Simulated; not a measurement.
# PbO2Au8, PBE: a self-consistent calculation at fixed positions

Program: an electronic-structure code (development build), plane waves with its own PAW datasets. The cell is a stack of two films. It was generated, and needn't be a real material.

## Input

Lengths are in Å, energies in eV and positions fractional. Keys for the starting density, mixing and convergence are left out.

```yaml
crystal:
  lattice:
    - [3.447209, 0.001271, -0.001591]
    - [1.722504, -2.983092, 0.000367]
    - [-0.009083, -0.007661, 19.681856]
  atoms:
    - { symbol: Pb, position: [0.350969, 0.771704, 0.101299] }
    - { symbol: O, position: [0.00813, 0.430023, 0.136728] }
    - { symbol: O, position: [0.748656, 0.133471, 0.052231] }
    - { symbol: Au, position: [0.877045, 0.715396, 0.280462] }
    - { symbol: Au, position: [0.068985, 0.070269, 0.36824] }
    - { symbol: Au, position: [0.550658, 0.291974, 0.465024] }
    - { symbol: Au, position: [0.883603, 0.60697, 0.557132] }
    - { symbol: Au, position: [0.165723, 0.028998, 0.659102] }
    - { symbol: Au, position: [0.603288, 0.277562, 0.759441] }
    - { symbol: Au, position: [0.848476, 0.6061, 0.842625] }
    - { symbol: Au, position: [0.177421, 0.041057, 0.952897] }
kpoints:
  mp_grid: { grid: [6, 6, 1], shift: [0.0, 0.0, 0.0] }
magnetization:
  spin_polarized: false
scf:
  occupations: { method: fermi_dirac }
  lower_state_search: "off"
hamiltonian:
  pseudopotentials: { kind: paw }
  xc: pbe
basis:
  ecutwfc: 420
```

## Result

- Free energy: -118227.8508 eV per cell, -10747.9864 eV per atom (its zero depends on the PAW datasets)
- Energy extrapolated to zero smearing: -118227.8115 eV per cell
- Valence electrons: 178
- k-points at the start of the run: 20
- Spin: not polarised

Electrons near each atom are the smooth valence density's integral over a sphere (radii in Å: Pb 1.40, O 0.95, Au 1.40). The spheres may overlap, only waves up to 11 Å⁻¹ are summed, and the values aren't ionic charges.

| Atom | Electrons |
|---|---|
| Pb 1 | 12.39 |
| O 2 | 5.72 |
| O 3 | 5.67 |
| Au 4 | 17.85 |
| Au 5 | 18.04 |
| Au 6 | 17.94 |
| Au 7 | 17.84 |
| Au 8 | 17.79 |
| Au 9 | 18.03 |
| Au 10 | 17.95 |
| Au 11 | 17.65 |

Long-wave Fourier components of the smooth valence density, as its integral over the cell times exp(-iG·r), in electrons:

| h k l | d, Å | Re | Im |
|---|---|---|---|
| 0 0 1 | 19.682 | -12.3 | 11.3 |
| 0 0 2 | 9.841 | 1.64 | 11.2 |
| 0 0 3 | 6.561 | 3.44 | -8.62 |
| 0 0 4 | 4.920 | -4.51 | -15.3 |
| 0 0 5 | 3.936 | -14.3 | 5.19 |
| 0 0 6 | 3.280 | -2.38 | 22.0 |
| 1 0 0 | 2.986 | 25.1 | 8.97 |
| 1 1 0 | 2.984 | 0.55 | -15.1 |
| 0 1 0 | 2.984 | 7.35 | -4.87 |
| 1 0 -1 | 2.953 | 1.41 | -0.27 |
| 1 0 1 | 2.952 | -5.01 | -17.0 |
| 1 1 -1 | 2.950 | -5.54 | -13.4 |
| 0 1 1 | 2.950 | 17.5 | 5.37 |
| 1 1 1 | 2.950 | 6.53 | -11.9 |

This state isn't known to be the ground state.
